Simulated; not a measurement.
# P4W2, r2SCAN: a self-consistent calculation at fixed positions

Program: an electronic-structure code (development build), plane waves with its own PAW datasets. The cell is a crystal's, with a point defect. It was generated, and needn't be a real material.

## Input

Lengths are in Å, energies in eV and positions fractional. Keys for the starting density, mixing and convergence are left out.

```yaml
crystal:
  lattice:
    - [-0.074269, 3.244691, 0.009722]
    - [4.207182, -1.721981, -0.074629]
    - [-0.507908, 1.616179, -6.439275]
  atoms:
    - { symbol: P, position: [0.123095, 0.261877, 0.962358] }
    - { symbol: P, position: [0.848339, 0.767783, 0.031132] }
    - { symbol: P, position: [0.621492, 0.793275, 0.587943] }
    - { symbol: W, position: [0.375133, 0.190181, 0.394893] }
    - { symbol: W, position: [0.870966, 0.379765, 0.692206] }
    - { symbol: P, position: [0.133356, 0.590734, 0.273277] }
kpoints:
  mp_grid: { grid: [6, 4, 3], shift: [0.0, 0.0, 0.0] }
magnetization:
  spin_polarized: false
scf:
  occupations: { method: fermi_dirac }
  lower_state_search: "off"
hamiltonian:
  pseudopotentials: { kind: paw }
  xc: r2scan
basis:
  ecutwfc: 500
```

## Result

- Free energy: -23828.8999 eV per cell, -3971.4833 eV per atom (its zero depends on the PAW datasets)
- Energy extrapolated to zero smearing: -23828.8615 eV per cell
- Valence electrons: 48
- k-points at the start of the run: 38
- Spin: not polarised

Electrons near each atom are the smooth valence density's integral over a sphere (radii in Å: P 1.39, W 1.40). The spheres may overlap, only waves up to 11 Å⁻¹ are summed, and the values aren't ionic charges.

| Atom | Electrons |
|---|---|
| P 1 | 5.10 |
| P 2 | 4.87 |
| P 3 | 4.98 |
| W 4 | 12.74 |
| W 5 | 12.92 |
| P 6 | 5.14 |

Long-wave Fourier components of the smooth valence density, as its integral over the cell times exp(-iG·r), in electrons:

| h k l | d, Å | Re | Im |
|---|---|---|---|
| 0 0 1 | 6.451 | -9.95 | 2.23 |
| 0 1 0 | 4.161 | -5.12 | -11.5 |
| 0 1 -1 | 3.590 | -2.16 | 12.1 |
| 0 1 1 | 3.410 | 1.29 | 0.82 |
| 0 0 2 | 3.225 | -1.30 | 1.40 |
| 1 -1 1 | 2.998 | -2.18 | -2.06 |
| 1 -1 0 | 2.976 | -2.59 | -4.59 |
| 1 0 0 | 2.914 | 1.99 | 0.24 |
| 1 0 1 | 2.882 | -3.92 | 7.58 |
| 0 1 -2 | 2.622 | 0.48 | -2.97 |
| 1 -1 2 | 2.518 | 13.0 | 4.59 |
| 0 1 2 | 2.482 | 8.89 | 5.63 |
| 1 -1 -1 | 2.480 | 4.87 | 9.30 |
| 1 0 -1 | 2.475 | 10.7 | -3.75 |

This state isn't known to be the ground state.
